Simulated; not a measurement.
# ZrRb2Cl6, BLYP: a self-consistent calculation at fixed positions

Program: an electronic-structure code (development build), plane waves with its own PAW datasets. The cell is a known structure type with other elements put in, at an estimated volume, with no exact symmetry. It was generated, and needn't be a real material.

## Input

Lengths are in Å, energies in eV and positions fractional. Keys for the starting density, mixing and convergence are left out.

```yaml
crystal:
  lattice:
    - [-0.00326809, 5.1436793, 5.12753426]
    - [5.10554095, 0.0093656, 5.11490057]
    - [5.10603545, 5.13153911, 0.0088721]
  atoms:
    - { symbol: Zr, position: [0.011358, 0.013339, 0.998336] }
    - { symbol: Rb, position: [0.270421, 0.244524, 0.243503] }
    - { symbol: Rb, position: [0.746991, 0.752325, 0.775696] }
    - { symbol: Cl, position: [0.746045, 0.242942, 0.248847] }
    - { symbol: Cl, position: [0.249066, 0.766102, 0.255618] }
    - { symbol: Cl, position: [0.268532, 0.720459, 0.813] }
    - { symbol: Cl, position: [0.781841, 0.216407, 0.758271] }
    - { symbol: Cl, position: [0.251712, 0.254137, 0.750717] }
    - { symbol: Cl, position: [0.770737, 0.762466, 0.224971] }
kpoints:
  mp_grid: { grid: [3, 3, 3], shift: [0.0, 0.0, 0.5] }
magnetization:
  spin_polarized: false
scf:
  occupations: { method: fermi_dirac, width: 0.0266 }
  lower_state_search: "off"
hamiltonian:
  pseudopotentials: { kind: paw }
  xc: blyp
basis:
  ecutwfc: 420
```

## Result

- Free energy: -17281.4340 eV per cell, -1920.1593 eV per atom (its zero depends on the PAW datasets)
- Energy extrapolated to zero smearing: -17281.4340 eV per cell
- Valence electrons: 72
- k-points at the start of the run: 14
- Spin: not polarised

Electrons near each atom are the smooth valence density's integral over a sphere (radii in Å: Zr 1.40, Rb 1.40, Cl 1.28). The spheres may overlap, only waves up to 11 Å⁻¹ are summed, and the values aren't ionic charges.

| Atom | Electrons |
|---|---|
| Zr 1 | 9.97 |
| Rb 2 | 7.43 |
| Rb 3 | 7.43 |
| Cl 4 | 6.25 |
| Cl 5 | 6.23 |
| Cl 6 | 6.25 |
| Cl 7 | 6.26 |
| Cl 8 | 6.24 |
| Cl 9 | 6.24 |

Long-wave Fourier components of the smooth valence density, as the integral over the cell of the density times exp(-iG·r), in electrons:

| h k l | d, Å | Re | Im |
|---|---|---|---|
| 1 0 0 | 5.922 | 9.47 | -0.76 |
| 1 1 1 | 5.917 | 10.5 | -1.50 |
| 0 0 1 | 5.903 | 14.2 | -0.44 |
| 0 1 0 | 5.902 | 11.1 | -0.68 |
| 1 0 1 | 5.133 | 6.51 | 0.03 |
| 1 1 0 | 5.117 | 6.97 | 0.88 |
| 0 1 1 | 5.107 | 7.07 | 1.28 |
| 2 1 1 | 3.631 | 7.83 | -1.94 |
| 1 -1 0 | 3.621 | 8.84 | 1.99 |
| 1 1 2 | 3.619 | 9.23 | 1.36 |
| 0 1 -1 | 3.616 | 7.82 | 2.90 |
| 1 0 -1 | 3.616 | 8.46 | -1.00 |
| 1 2 1 | 3.614 | 8.00 | -1.88 |
| 2 0 1 | 3.097 | 2.67 | 0.24 |

This state isn't known to be the ground state.
